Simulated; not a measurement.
# Ag9Sb2Cs3, PBE: a self-consistent calculation at fixed positions

Program: an electronic-structure code (development build), plane waves with its own PAW datasets. The cell is a known structure type with other elements put in, then strained and with its atoms displaced. It was generated, and needn't be a real material.

## Input

Lengths are in Å, energies in eV and positions fractional. Keys for the starting density, mixing and convergence are left out.

```yaml
crystal:
  lattice:
    - [3.63704, 6.390873, -0.057741]
    - [-3.611561, 6.376163, -0.032784]
    - [-0.030742, -0.064379, 8.801711]
  atoms:
    - { symbol: Ag, position: [0.666203, 0.15601, 0.346383] }
    - { symbol: Ag, position: [0.149232, 0.670549, 0.347696] }
    - { symbol: Ag, position: [0.173255, 0.15838, 0.348953] }
    - { symbol: Ag, position: [0.826279, 0.839062, 0.656116] }
    - { symbol: Ag, position: [0.832444, 0.336695, 0.675782] }
    - { symbol: Ag, position: [0.349023, 0.827525, 0.674628] }
    - { symbol: Sb, position: [0.691394, 0.649608, 0.813479] }
    - { symbol: Sb, position: [0.328926, 0.308948, 0.190338] }
    - { symbol: Cs, position: [0.001103, 0.992996, 0.992451] }
    - { symbol: Cs, position: [0.663329, 0.659348, 0.329983] }
    - { symbol: Cs, position: [0.319444, 0.335711, 0.662631] }
    - { symbol: Ag, position: [0.999791, 0.490022, 0.999889] }
    - { symbol: Ag, position: [0.502512, 0.985905, 0.00928] }
    - { symbol: Ag, position: [0.485272, 0.492758, 0.019823] }
kpoints:
  mp_grid: { grid: [3, 3, 2], shift: [0.5, 0.0, 0.5] }
magnetization:
  spin_polarized: false
scf:
  occupations: { method: fermi_dirac }
  lower_state_search: "off"
hamiltonian:
  pseudopotentials: { kind: paw }
  xc: pbe
basis:
  ecutwfc: 420
```

## Result

- Free energy: -98290.9494 eV per cell, -7020.7821 eV per atom (its zero depends on the PAW datasets)
- Energy extrapolated to zero smearing: -98290.8541 eV per cell
- Valence electrons: 228
- k-points at the start of the run: 9
- Spin: not polarised

Electrons near each atom are the smooth valence density's integral over a sphere (radii in Å: Ag 1.40, Sb 1.40, Cs 1.40). The spheres may overlap, only waves up to 11 Å⁻¹ are summed, and the values aren't ionic charges.

| Atom | Electrons |
|---|---|
| Ag 1 | 18.01 |
| Ag 2 | 17.96 |
| Ag 3 | 18.08 |
| Ag 4 | 18.03 |
| Ag 5 | 18.15 |
| Ag 6 | 18.04 |
| Sb 7 | 13.57 |
| Sb 8 | 13.47 |
| Cs 9 | 6.70 |
| Cs 10 | 6.71 |
| Cs 11 | 6.71 |
| Ag 12 | 18.13 |
| Ag 13 | 18.09 |
| Ag 14 | 18.01 |

Long-wave Fourier components of the smooth valence density, as its integral over the cell times exp(-iG·r), in electrons:

| h k l | d, Å | Re | Im |
|---|---|---|---|
| 0 0 1 | 8.801 | 6.77 | -0.31 |
| 1 1 0 | 6.383 | -19.1 | -0.77 |
| 1 0 0 | 6.314 | -11.6 | 1.00 |
| 0 1 0 | 6.293 | -10.9 | -0.30 |
| 1 1 -1 | 5.203 | -55.1 | -5.31 |
| 1 0 -1 | 5.162 | 15.4 | -3.69 |
| 1 1 1 | 5.132 | 17.4 | -2.15 |
| 0 1 -1 | 5.121 | 11.3 | 2.10 |
| 0 1 1 | 5.116 | -55.5 | -3.56 |
| 1 0 1 | 5.099 | -55.6 | 2.05 |
| 0 0 2 | 4.400 | -10.2 | -0.53 |
| 2 1 0 | 3.676 | -9.95 | 1.37 |
| 1 2 0 | 3.663 | -10.2 | 2.68 |
| 1 1 -2 | 3.647 | -3.42 | 5.68 |

This state isn't known to be the ground state.
